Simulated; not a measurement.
# Be2F4, a composed functional: a self-consistent calculation at fixed positions

Program: an electronic-structure code (development build), plane waves with its own PAW datasets. The cell is a known structure type with other elements put in, at an estimated volume. It was generated, and needn't be a real material.

## Input

Lengths are in Å, energies in eV and positions fractional. Keys for the starting density, mixing and convergence are left out.

```yaml
crystal:
  lattice:
    - [3.781206, 0.0, 0.0]
    - [0.0, 4.576392, 0.0]
    - [0.0, 0.0, 2.866757]
  atoms:
    - { symbol: Be, position: [0.0, 0.0, 0.0] }
    - { symbol: Be, position: [0.5, 0.5, 0.5] }
    - { symbol: F, position: [0.2181, 0.3676, 0.0] }
    - { symbol: F, position: [0.7819, 0.6324, 0.0] }
    - { symbol: F, position: [0.7181, 0.1324, 0.5] }
    - { symbol: F, position: [0.2819, 0.8676, 0.5] }
kpoints:
  mp_grid: { grid: [3, 3, 5], shift: [0, 0, 0] }
magnetization:
  spin_polarized: false
scf:
  occupations: { method: fermi_dirac }
hamiltonian:
  pseudopotentials: { kind: paw }
  xc:
    exchange: pbe
    correlation: pbe
    exx: { coeff: 0.293, omega: 0.163 }
basis:
  ecutwfc: 420
```

## Result

The hybrid ran on the mesh above. Its free energy and density were then corrected to a 5×4×6 mesh, by adding the change that a PBE run showed between the two meshes.

- Free energy: -3422.8087 eV per cell, -570.4681 eV per atom (its zero depends on the PAW datasets)
- Valence electrons: 32
- k-points at the start of the run: 12
- Spin: not polarised

Electrons near each atom are the smooth valence density's integral over a sphere (radii in Å: Be 1.31, F 0.96). The spheres may overlap, only waves up to 11 Å⁻¹ are summed, and the values aren't ionic charges.

| Atom | Electrons |
|---|---|
| Be 1 | 2.30 |
| Be 2 | 2.30 |
| F 3 | 6.80 |
| F 4 | 6.80 |
| F 5 | 6.80 |
| F 6 | 6.80 |

Long-wave Fourier components of the smooth valence density, as its integral over the cell times exp(-iG·r), in electrons:

| h k l | d, Å | Re | Im |
|---|---|---|---|
| 1 1 0 | 2.915 | -2.25 | 0.00 |
| 1 -1 0 | 2.915 | -2.25 | 0.00 |
| 0 1 1 | 2.429 | -12.7 | 0.00 |
| 0 1 -1 | 2.429 | -12.7 | 0.00 |
| 0 2 0 | 2.288 | -1.56 | 0.00 |
| 1 0 1 | 2.284 | 3.78 | 0.00 |
| 1 0 -1 | 2.284 | 3.78 | 0.00 |
| 1 1 1 | 2.044 | -12.0 | 0.00 |
| 1 1 -1 | 2.044 | -12.0 | 0.00 |
| 1 -1 1 | 2.044 | 12.0 | 0.00 |
| 1 -1 -1 | 2.044 | 12.0 | 0.00 |
| 1 2 0 | 1.958 | 15.3 | 0.00 |
| 1 -2 0 | 1.958 | -15.3 | 0.00 |
| 2 0 0 | 1.891 | -13.8 | 0.00 |

This state isn't known to be the ground state.
